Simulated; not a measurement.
# Ni2TiSn, PBE: a self-consistent calculation at fixed positions

Program: an electronic-structure code (development build), plane waves with its own PAW datasets. The cell matches entry 1538588 of the Crystallography Open Database, at 1.022 times its volume per atom.

## Input

Lengths are in Å, energies in eV and positions fractional. Keys for the starting density, mixing and convergence are left out.

```yaml
crystal:
  lattice:
    - [0.0, 3.067017, 3.067017]
    - [3.067017, 0.0, 3.067017]
    - [3.067017, 3.067017, 0.0]
  atoms:
    - { symbol: Ni, position: [0.25, 0.25, 0.25] }
    - { symbol: Ni, position: [0.75, 0.75, 0.75] }
    - { symbol: Ti, position: [0.5, 0.5, 0.5] }
    - { symbol: Sn, position: [0.0, 0.0, 0.0] }
kpoints:
  mp_grid: { grid: [5, 5, 5], shift: [0.0, 0.0, 0.0] }
magnetization:
  spin_polarized: false
scf:
  occupations: { method: fermi_dirac }
  lower_state_search: "off"
hamiltonian:
  pseudopotentials: { kind: paw }
  xc: pbe
basis:
  ecutwfc: 420
```

## Result

- Free energy: -20205.0979 eV per cell, -5051.2745 eV per atom (its zero depends on the PAW datasets)
- Energy extrapolated to zero smearing: -20205.0669 eV per cell
- Valence electrons: 62
- k-points at the start of the run: 10
- Spin: not polarised

Electrons near each atom are the smooth valence density's integral over a sphere (radii in Å: Ni 1.38, Ti 1.40, Sn 1.40). The spheres may overlap, only waves up to 11 Å⁻¹ are summed, and the values aren't ionic charges.

| Atom | Electrons |
|---|---|
| Ni 1 | 17.74 |
| Ni 2 | 17.74 |
| Ti 3 | 10.99 |
| Sn 4 | 12.60 |

Long-wave Fourier components of the smooth valence density, as its integral over the cell times exp(-iG·r), in electrons:

| h k l | d, Å | Re | Im |
|---|---|---|---|
| 0 1 0 | 3.542 | 1.08 | 0.00 |
| 1 0 0 | 3.542 | 1.08 | 0.00 |
| 1 1 1 | 3.542 | 1.08 | 0.00 |
| 0 0 1 | 3.542 | 1.08 | 0.00 |
| 0 1 1 | 3.067 | -11.9 | 0.00 |
| 1 0 1 | 3.067 | -11.9 | 0.00 |
| 1 1 0 | 3.067 | -11.9 | 0.00 |
| 0 1 -1 | 2.169 | 33.4 | 0.00 |
| 1 0 -1 | 2.169 | 33.4 | 0.00 |
| 1 1 2 | 2.169 | 33.4 | 0.00 |
| 1 2 1 | 2.169 | 33.4 | 0.00 |
| 1 -1 0 | 2.169 | 33.4 | 0.00 |
| 2 1 1 | 2.169 | 33.4 | 0.00 |
| 0 2 1 | 1.849 | 0.36 | 0.00 |

This state isn't known to be the ground state.
